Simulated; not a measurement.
# Mg4Pd4Eu4, PBE: a self-consistent calculation at fixed positions

Program: an electronic-structure code (development build), plane waves with its own PAW datasets. The cell matches entry 1536950 of the Crystallography Open Database, at 1.017 times its volume per atom.

## Input

Lengths are in Å, energies in eV and positions fractional. Keys for the starting density, mixing and convergence are left out.

```yaml
crystal:
  lattice:
    - [7.581302, 0.0, 0.0]
    - [0.0, 4.427698, 0.0]
    - [0.0, 0.0, 8.711885]
  atoms:
    - { symbol: Mg, position: [0.1368, 0.25, 0.0623] }
    - { symbol: Mg, position: [0.3632, 0.75, 0.5623] }
    - { symbol: Mg, position: [0.6368, 0.25, 0.4377] }
    - { symbol: Mg, position: [0.8632, 0.75, 0.9377] }
    - { symbol: Pd, position: [0.2748, 0.25, 0.37819] }
    - { symbol: Pd, position: [0.2252, 0.75, 0.87819] }
    - { symbol: Pd, position: [0.7748, 0.25, 0.12181] }
    - { symbol: Pd, position: [0.7252, 0.75, 0.62181] }
    - { symbol: Eu, position: [0.0298, 0.25, 0.67711] }
    - { symbol: Eu, position: [0.4702, 0.75, 0.17711] }
    - { symbol: Eu, position: [0.5298, 0.25, 0.82289] }
    - { symbol: Eu, position: [0.9702, 0.75, 0.32289] }
kpoints:
  mp_grid: { grid: [3, 4, 2], shift: [0.0, 0.5, 0.0] }
magnetization:
  spin_polarized: false
scf:
  occupations: { method: fermi_dirac }
  lower_state_search: "off"
hamiltonian:
  pseudopotentials: { kind: paw }
  xc: pbe
basis:
  ecutwfc: 420
```

## Result

- Free energy: -70633.3968 eV per cell, -5886.1164 eV per atom (its zero depends on the PAW datasets)
- Energy extrapolated to zero smearing: -70631.5776 eV per cell
- Valence electrons: 180
- k-points at the start of the run: 8
- Spin: not polarised

Electrons near each atom are the smooth valence density's integral over a sphere (radii in Å: Mg 1.40, Pd 1.40, Eu 1.40). The spheres may overlap, only waves up to 11 Å⁻¹ are summed, and the values aren't ionic charges.

| Atom | Electrons |
|---|---|
| Mg 1 | 8.98 |
| Mg 2 | 8.98 |
| Mg 3 | 8.98 |
| Mg 4 | 8.98 |
| Pd 5 | 17.23 |
| Pd 6 | 17.23 |
| Pd 7 | 17.23 |
| Pd 8 | 17.23 |
| Eu 9 | 14.69 |
| Eu 10 | 14.69 |
| Eu 11 | 14.69 |
| Eu 12 | 14.69 |

Long-wave Fourier components of the smooth valence density, as its integral over the cell times exp(-iG·r), in electrons:

| h k l | d, Å | Re | Im |
|---|---|---|---|
| 1 0 1 | 5.719 | 4.03 | 0.00 |
| 1 0 -1 | 5.719 | 4.03 | 0.00 |
| 0 0 2 | 4.356 | -4.82 | 0.00 |
| 0 1 1 | 3.947 | -8.48 | 0.00 |
| 0 1 -1 | 3.947 | 8.48 | 0.00 |
| 2 0 0 | 3.791 | -13.8 | 0.00 |
| 1 0 2 | 3.777 | 30.3 | 0.00 |
| 1 0 -2 | 3.777 | -30.3 | 0.00 |
| 1 1 1 | 3.501 | 19.4 | 0.00 |
| 1 1 -1 | 3.501 | 19.4 | 0.00 |
| 1 -1 1 | 3.501 | -19.4 | 0.00 |
| 1 -1 -1 | 3.501 | -19.4 | 0.00 |
| 2 0 1 | 3.476 | 13.8 | 0.00 |
| 2 0 -1 | 3.476 | -13.8 | 0.00 |

This state isn't known to be the ground state.
